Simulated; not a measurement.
# B2Ru2Er, a composed functional: a self-consistent calculation at fixed positions

Program: an electronic-structure code (development build), plane waves with its own PAW datasets. The cell is a known structure type with other elements put in, at an estimated volume. It was generated, and needn't be a real material.

## Input

Lengths are in Å, energies in eV and positions fractional. Keys for the starting density, mixing and convergence are left out.

```yaml
crystal:
  lattice:
    - [0.0, 3.717312, 0.0]
    - [3.717312, 0.0, 0.0]
    - [1.858656, 1.858656, -4.530301]
  atoms:
    - { symbol: B, position: [0.378, 0.378, 0.244] }
    - { symbol: B, position: [0.622, 0.622, 0.756] }
    - { symbol: Ru, position: [0.75, 0.25, 0.5] }
    - { symbol: Ru, position: [0.25, 0.75, 0.5] }
    - { symbol: Er, position: [0.0, 0.0, 0.0] }
kpoints:
  mp_grid: { grid: [5, 5, 4], shift: [0.5, 0.5, 0.5] }
magnetization:
  spin_polarized: false
scf:
  occupations: { method: fermi_dirac }
  lower_state_search: "off"
hamiltonian:
  pseudopotentials: { kind: paw }
  xc: { exchange: rpw86, correlation: lda }
basis:
  ecutwfc: 420
```

## Result

- Free energy: -24498.6385 eV per cell, -4899.7277 eV per atom (its zero depends on the PAW datasets)
- Energy extrapolated to zero smearing: -24498.3679 eV per cell
- Valence electrons: 60
- k-points at the start of the run: 30
- Spin: not polarised

Electrons near each atom are the smooth valence density's integral over a sphere (radii in Å: B 1.15, Ru 1.40, Er 1.40). The spheres may overlap, only waves up to 11 Å⁻¹ are summed, and the values aren't ionic charges.

| Atom | Electrons |
|---|---|
| B 1 | 3.06 |
| B 2 | 3.06 |
| Ru 3 | 15.73 |
| Ru 4 | 15.73 |
| Er 5 | 20.24 |

Long-wave Fourier components of the smooth valence density, as the integral over the cell of the density times exp(-iG·r), in electrons:

| h k l | d, Å | Re | Im |
|---|---|---|---|
| 0 0 1 | 4.530 | -7.36 | 0.00 |
| 0 1 0 | 3.439 | 13.3 | 0.00 |
| 0 1 1 | 3.439 | 13.3 | 0.00 |
| 1 0 0 | 3.439 | 13.3 | 0.00 |
| 1 0 1 | 3.439 | 13.3 | 0.00 |
| 1 1 1 | 2.628 | -1.44 | 0.00 |
| 1 -1 0 | 2.628 | -1.43 | 0.00 |
| 0 1 2 | 2.344 | 13.3 | 0.00 |
| 0 1 -1 | 2.344 | 13.3 | 0.00 |
| 1 0 2 | 2.344 | 13.3 | 0.00 |
| 1 0 -1 | 2.344 | 13.3 | 0.00 |
| 1 1 0 | 2.274 | 25.9 | 0.00 |
| 1 1 2 | 2.274 | 25.9 | 0.00 |
| 1 -1 1 | 2.274 | 25.9 | 0.00 |

This state isn't known to be the ground state. Spin polarisation was switched off, and a magnetic state may lie much lower.
